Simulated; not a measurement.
# TiLi2O2, r2SCAN with spin-orbit coupling: a self-consistent calculation at fixed positions

Program: an electronic-structure code (development build), plane waves with its own PAW datasets. The cell is a known structure type with other elements put in, at an estimated volume. It was generated, and needn't be a real material.

## Input

Lengths are in Å, energies in eV and positions fractional. Keys for the starting density, mixing and convergence are left out.

```yaml
crystal:
  lattice:
    - [0.0, 3.000672, 0.0]
    - [3.772274, 0.0, 0.0]
    - [1.886137, 1.500336, -4.71736]
  atoms:
    - { symbol: Ti, position: [0.0, 0.0, 0.0], spin: 1, spin_axis: [0.0, 1.0, 0.0] }
    - { symbol: Li, position: [0.265, 0.265, 0.47] }
    - { symbol: Li, position: [0.735, 0.735, 0.53] }
    - { symbol: O, position: [0.643, 0.143, 0.714] }
    - { symbol: O, position: [0.357, 0.857, 0.286] }
kpoints:
  mp_grid: { grid: [6, 5, 4], shift: [0.5, 0.0, 0.0] }
magnetization:
  noncollinear: true
  spin_orbit: true
scf:
  occupations: { method: fermi_dirac }
hamiltonian:
  pseudopotentials: { kind: paw_fr }
  xc: r2scan
basis:
  ecutwfc: 500
```

## Result

- Free energy: -4056.5955 eV per cell, -811.3191 eV per atom (its zero depends on the PAW datasets)
- Energy extrapolated to zero smearing: -4056.5711 eV per cell
- Valence electrons: 30
- k-points at the start of the run: 60
- Spin: spinor wavefunctions
- Total spin moment of the cell: about (0.0, 0.8, 0.0) μB

Electrons near each atom are the smooth valence density's integral over a sphere (radii in Å: Ti 1.40, Li 1.40, O 0.95). The spheres may overlap, only waves up to 11 Å⁻¹ are summed, and the values aren't ionic charges. The spin moments are the program's own, under a smooth weight round each atom that overlaps its neighbours', so an atom can show some of a neighbour's spin and they needn't add up to the total.

| Atom | Electrons | Spin moment (x, y, z), μB |
|---|---|---|
| Ti 1 | 11.32 | 0.00, 0.59, 0.00 |
| Li 2 | 3.84 | 0.00, 0.02, 0.00 |
| Li 3 | 3.84 | 0.00, 0.02, 0.00 |
| O 4 | 5.79 | 0.00, 0.07, 0.00 |
| O 5 | 5.79 | 0.00, 0.07, 0.00 |

Long-wave Fourier components of the smooth valence density, as its integral over the cell times exp(-iG·r), in electrons:

| h k l | d, Å | Re | Im |
|---|---|---|---|
| 0 0 1 | 4.717 | 2.44 | 0.00 |
| 0 1 0 | 3.503 | 13.8 | 0.00 |
| 0 1 1 | 3.503 | 13.8 | 0.00 |
| 1 0 0 | 2.860 | 1.25 | 0.00 |
| 1 0 1 | 2.860 | 1.25 | 0.00 |
| 0 1 2 | 2.416 | -0.08 | 0.00 |
| 0 1 -1 | 2.416 | -0.08 | 0.00 |
| 0 0 2 | 2.359 | 2.25 | 0.00 |
| 1 1 1 | 2.348 | 1.68 | 0.00 |
| 1 -1 0 | 2.348 | 1.68 | 0.00 |
| 1 0 2 | 2.171 | 12.5 | 0.00 |
| 1 0 -1 | 2.171 | 12.5 | 0.00 |
| 1 1 0 | 2.102 | 3.57 | 0.00 |
| 1 1 2 | 2.102 | 3.57 | 0.00 |

This state isn't known to be the ground state.
